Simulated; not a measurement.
# Sm4Mn2, r2SCAN0: a self-consistent calculation at fixed positions

Program: an electronic-structure code (development build), plane waves with its own PAW datasets. The cell is a known structure type with other elements put in, at an estimated volume. It was generated, and needn't be a real material.

## Input

Lengths are in Å, energies in eV and positions fractional. Keys for the starting density, mixing and convergence are left out.

```yaml
crystal:
  lattice:
    - [0.0, 0.0, 5.78899533]
    - [3.64499621, -3.64499621, 2.89449716]
    - [3.64499621, 3.64499621, -2.89449716]
  atoms:
    - { symbol: Sm, position: [0.6609, 0.5, 0.8218], spin: 5.0 }
    - { symbol: Sm, position: [0.1609, 0.1782, 0.5], spin: -5.0 }
    - { symbol: Sm, position: [0.3391, 0.5, 0.1782], spin: 5.0 }
    - { symbol: Sm, position: [0.8391, 0.8218, 0.5], spin: -5.0 }
    - { symbol: Mn, position: [0.25, 0.0, 0.0], spin: 4.5 }
    - { symbol: Mn, position: [0.75, 0.0, 0.0], spin: -4.5 }
kpoints:
  mp_grid: { grid: [2, 2, 2], shift: [0, 0, 0] }
magnetization:
  spin_polarized: true
scf:
  occupations: { method: fermi_dirac }
hamiltonian:
  pseudopotentials: { kind: paw }
  xc: r2scan0
basis:
  ecutwfc: 500
```

## Result

The hybrid ran on the mesh above. Its free energy and density were then corrected to a 4×4×4 mesh, by adding the change that an r2SCAN run showed between the two meshes.

- Free energy: -40825.9184 eV per cell, -6804.3197 eV per atom (its zero depends on the PAW datasets)
- Valence electrons: 94
- k-points at the start of the run: 5
- Spin: collinear
- Total spin moment of the cell: about 0.0 μB

Electrons near each atom are the smooth valence density's integral over a sphere (radii in Å: Sm 1.40, Mn 1.40). The spheres may overlap, only waves up to 11 Å⁻¹ are summed, and the values aren't ionic charges. The spin moments are the program's own, from other spheres that don't overlap.

| Atom | Electrons | Spin moment, μB |
|---|---|---|
| Sm 1 | 13.72 | 5.48 |
| Sm 2 | 13.72 | -5.48 |
| Sm 3 | 13.72 | 5.48 |
| Sm 4 | 13.72 | -5.48 |
| Mn 5 | 14.13 | 4.43 |
| Mn 6 | 14.13 | -4.43 |

Long-wave Fourier components of the smooth valence density, as its integral over the cell times exp(-iG·r), in electrons:

| h k l | d, Å | Re | Im |
|---|---|---|---|
| 0 0 1 | 5.155 | 11.9 | 0.00 |
| 0 1 0 | 5.155 | 11.9 | 0.00 |
| 0 1 1 | 3.645 | 5.25 | 0.00 |
| 0 1 -1 | 3.645 | 5.25 | 0.00 |
| 2 1 -1 | 2.894 | 13.0 | 0.00 |
| 1 0 -2 | 2.841 | 24.8 | 0.07 |
| 1 1 -2 | 2.841 | -24.8 | 0.07 |
| 1 0 1 | 2.841 | -24.8 | 0.07 |
| 1 2 -1 | 2.841 | 24.8 | -0.07 |
| 1 -1 0 | 2.841 | 24.8 | -0.07 |
| 1 -1 -1 | 2.841 | -24.8 | -0.07 |
| 1 1 1 | 2.841 | 24.8 | 0.07 |
| 1 2 0 | 2.841 | -24.8 | -0.07 |
| 0 0 2 | 2.577 | 24.0 | 0.00 |

This state isn't known to be the ground state. A hybrid can settle in a wrong state on a partly filled d or f shell, so these values are doubtful.
